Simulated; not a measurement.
# Ta4O10, r2SCAN: a self-consistent calculation at fixed positions

Program: an electronic-structure code (development build), plane waves with its own PAW datasets. The cell is strained, with displaced atoms. It was generated, and needn't be a real material.

## Input

Lengths are in Å, energies in eV and positions fractional. Keys for the starting density, mixing and convergence are left out.

```yaml
crystal:
  lattice:
    - [6.49309566, 2.49397354, 0.06529051]
    - [6.48057845, -2.46100154, 0.04668647]
    - [1.33509683, -0.01702156, -5.44949335]
  atoms:
    - { symbol: Ta, position: [0.39474492, 0.89220909, 0.72959762] }
    - { symbol: Ta, position: [0.11050992, 0.61175677, 0.76802444] }
    - { symbol: Ta, position: [0.60558096, 0.11134298, 0.26455038] }
    - { symbol: Ta, position: [0.90618846, 0.37536314, 0.23664961] }
    - { symbol: O, position: [0.08928514, 0.90042813, 0.74947266] }
    - { symbol: O, position: [0.89729611, 0.0990005, 0.26031207] }
    - { symbol: O, position: [0.43121629, 0.34657763, 0.01333515] }
    - { symbol: O, position: [0.65013037, 0.57415467, 0.49476682] }
    - { symbol: O, position: [0.55070018, 0.66545154, 0.98247351] }
    - { symbol: O, position: [0.33058318, 0.46329452, 0.49222555] }
    - { symbol: O, position: [0.72175875, 0.87238364, 0.65490265] }
    - { symbol: O, position: [0.11964521, 0.28216522, 0.84602351] }
    - { symbol: O, position: [0.27264137, 0.12518726, 0.35468501] }
    - { symbol: O, position: [0.86777547, 0.73682669, 0.15257978] }
kpoints:
  mp_grid: { grid: [4, 4, 4], shift: [0.0, 0.0, 0.5] }
magnetization:
  spin_polarized: false
scf:
  occupations: { method: fermi_dirac, width: 0.1434 }
  lower_state_search: "off"
hamiltonian:
  pseudopotentials: { kind: paw }
  xc: r2scan
basis:
  ecutwfc: 500
```

## Result

- Free energy: -45478.5560 eV per cell, -3248.4683 eV per atom (its zero depends on the PAW datasets)
- Energy extrapolated to zero smearing: -45478.5560 eV per cell
- Valence electrons: 112
- k-points at the start of the run: 32
- Spin: not polarised

Electrons near each atom are the smooth valence density's integral over a sphere (radii in Å: Ta 1.40, O 0.95). The spheres may overlap, only waves up to 11 Å⁻¹ are summed, and the values aren't ionic charges.

| Atom | Electrons |
|---|---|
| Ta 1 | 12.15 |
| Ta 2 | 11.98 |
| Ta 3 | 12.12 |
| Ta 4 | 11.75 |
| O 5 | 5.79 |
| O 6 | 5.79 |
| O 7 | 5.95 |
| O 8 | 5.84 |
| O 9 | 5.93 |
| O 10 | 5.85 |
| O 11 | 5.80 |
| O 12 | 5.79 |
| O 13 | 5.84 |
| O 14 | 5.80 |

Long-wave Fourier components of the smooth valence density, as its integral over the cell times exp(-iG·r), in electrons:

| h k l | d, Å | Re | Im |
|---|---|---|---|
| 1 1 0 | 6.314 | -10.8 | 0.49 |
| 0 0 1 | 5.461 | -0.87 | -0.07 |
| 1 1 1 | 4.698 | 0.66 | 0.69 |
| 1 0 0 | 4.623 | -0.83 | -1.02 |
| 0 1 0 | 4.602 | -0.41 | 0.94 |
| 1 1 -1 | 3.728 | -1.25 | 1.48 |
| 0 1 1 | 3.688 | -28.0 | -0.96 |
| 1 0 1 | 3.671 | 24.9 | -0.07 |
| 1 0 -1 | 3.401 | -17.3 | 0.05 |
| 0 1 -1 | 3.372 | 19.5 | -0.20 |
| 2 1 0 | 3.219 | 2.90 | 0.16 |
| 1 2 0 | 3.197 | 0.74 | -0.29 |
| 2 2 0 | 3.157 | -26.6 | 2.12 |
| 2 2 1 | 3.054 | -1.66 | -0.88 |

This state isn't known to be the ground state.
